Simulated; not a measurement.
# Ru4K2, PBE: a self-consistent calculation at fixed positions

Program: an electronic-structure code (development build), plane waves with its own PAW datasets. The cell is a known structure type with other elements put in, then strained and with its atoms displaced. It was generated, and needn't be a real material.

## Input

Lengths are in Å, energies in eV and positions fractional. Keys for the starting density, mixing and convergence are left out.

```yaml
crystal:
  lattice:
    - [0.000627, 4.08672, 4.087382]
    - [4.085111, -0.000109, 4.088118]
    - [4.086587, 4.088932, -0.001584]
  atoms:
    - { symbol: Ru, position: [0.603504, 0.643256, 0.684851] }
    - { symbol: Ru, position: [0.103685, 0.61345, 0.64018] }
    - { symbol: Ru, position: [0.658817, 0.608961, 0.146217] }
    - { symbol: Ru, position: [0.614871, 0.133693, 0.615724] }
    - { symbol: K, position: [0.043903, 0.03509, 0.999026] }
    - { symbol: K, position: [0.257727, 0.297969, 0.219261] }
kpoints:
  mp_grid: { grid: [4, 4, 4], shift: [0.0, 0.0, 0.0] }
magnetization:
  spin_polarized: false
scf:
  occupations: { method: fermi_dirac }
  lower_state_search: "off"
hamiltonian:
  pseudopotentials: { kind: paw }
  xc: pbe
basis:
  ecutwfc: 420
```

## Result

- Free energy: -26582.1832 eV per cell, -4430.3639 eV per atom (its zero depends on the PAW datasets)
- Energy extrapolated to zero smearing: -26581.9526 eV per cell
- Valence electrons: 82
- k-points at the start of the run: 36
- Spin: not polarised

Electrons near each atom are the smooth valence density's integral over a sphere (radii in Å: Ru 1.40, K 1.40). The spheres may overlap, only waves up to 11 Å⁻¹ are summed, and the values aren't ionic charges.

| Atom | Electrons |
|---|---|
| Ru 1 | 14.80 |
| Ru 2 | 14.79 |
| Ru 3 | 14.78 |
| Ru 4 | 14.78 |
| K 5 | 7.97 |
| K 6 | 7.95 |

Long-wave Fourier components of the smooth valence density, as its integral over the cell times exp(-iG·r), in electrons:

| h k l | d, Å | Re | Im |
|---|---|---|---|
| 0 0 1 | 4.722 | -6.95 | 13.4 |
| 0 1 0 | 4.719 | -14.4 | 8.98 |
| 1 1 1 | 4.719 | -8.68 | -17.5 |
| 1 0 0 | 4.718 | -10.4 | 10.6 |
| 1 1 0 | 4.088 | -4.07 | -1.03 |
| 1 0 1 | 4.088 | 2.05 | -2.86 |
| 0 1 1 | 4.085 | -5.73 | 0.76 |
| 0 1 -1 | 2.892 | 8.84 | -0.54 |
| 1 1 2 | 2.890 | 12.1 | 8.82 |
| 1 0 -1 | 2.890 | 8.43 | 0.62 |
| 2 1 1 | 2.890 | 7.70 | -7.34 |
| 1 2 1 | 2.890 | 8.81 | -0.75 |
| 1 -1 0 | 2.889 | 8.84 | -1.33 |
| 1 1 -1 | 2.466 | 12.1 | -17.2 |

This state isn't known to be the ground state.
